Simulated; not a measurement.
# Eu2O2I2, a composed functional: a self-consistent calculation at fixed positions

Program: an electronic-structure code (development build), plane waves with its own PAW datasets. The cell is a known structure type with other elements put in, at an estimated volume. It was generated, and needn't be a real material.

## Input

Lengths are in Å, energies in eV and positions fractional. Keys for the starting density, mixing and convergence are left out.

```yaml
crystal:
  lattice:
    - [4.14099654, 0.0, 0.0]
    - [0.0, 4.14099654, 0.0]
    - [0.0, 0.0, 9.39356695]
  atoms:
    - { symbol: Eu, position: [0.0, 0.5, 0.13], spin: 7.0 }
    - { symbol: Eu, position: [0.5, 0.0, 0.87], spin: -7.0 }
    - { symbol: O, position: [0.0, 0.0, 0.0] }
    - { symbol: O, position: [0.5, 0.5, 0.0] }
    - { symbol: I, position: [0.0, 0.5, 0.67] }
    - { symbol: I, position: [0.5, 0.0, 0.33] }
kpoints:
  mp_grid: { grid: [4, 4, 2], shift: [0, 0, 0] }
magnetization:
  spin_polarized: true
scf:
  occupations: { method: fermi_dirac }
hamiltonian:
  pseudopotentials: { kind: paw }
  xc: { preset: r2scan0, exx: 0.4 }
basis:
  ecutwfc: 500
```

## Result

- Free energy: -33755.8176 eV per cell, -5625.9696 eV per atom (its zero depends on the PAW datasets)
- Energy extrapolated to zero smearing: -33755.8176 eV per cell
- Valence electrons: 80
- k-points at the start of the run: 12
- Spin: collinear
- Total spin moment of the cell: about 0.0 μB

Electrons near each atom are the smooth valence density's integral over a sphere (radii in Å: Eu 1.40, O 0.95, I 1.40). The spheres may overlap, only waves up to 11 Å⁻¹ are summed, and the values aren't ionic charges. The spin moments are the program's own, from other spheres that don't overlap.

| Atom | Electrons | Spin moment, μB |
|---|---|---|
| Eu 1 | 14.41 | 5.95 |
| Eu 2 | 14.41 | -5.95 |
| O 3 | 5.73 | 0.00 |
| O 4 | 5.73 | 0.00 |
| I 5 | 15.14 | 0.02 |
| I 6 | 15.14 | -0.02 |

Long-wave Fourier components of the smooth valence density, as its integral over the cell times exp(-iG·r), in electrons:

| h k l | d, Å | Re | Im |
|---|---|---|---|
| 0 0 1 | 9.394 | 17.8 | 0.00 |
| 0 0 2 | 4.697 | -4.83 | 0.00 |
| 0 1 1 | 3.789 | 0.00 | -4.86 |
| 0 1 -1 | 3.789 | 0.00 | 4.86 |
| 1 0 1 | 3.789 | 0.00 | 4.86 |
| 1 0 -1 | 3.789 | 0.00 | -4.86 |
| 0 0 3 | 3.131 | 15.2 | 0.00 |
| 0 1 2 | 3.106 | 0.00 | 37.1 |
| 0 1 -2 | 3.106 | 0.00 | -37.1 |
| 1 0 2 | 3.106 | 0.00 | -37.1 |
| 1 0 -2 | 3.106 | 0.00 | 37.1 |
| 1 1 0 | 2.928 | -29.1 | 0.00 |
| 1 -1 0 | 2.928 | -29.1 | 0.00 |
| 1 1 1 | 2.796 | 5.75 | 0.00 |

This state isn't known to be the ground state.
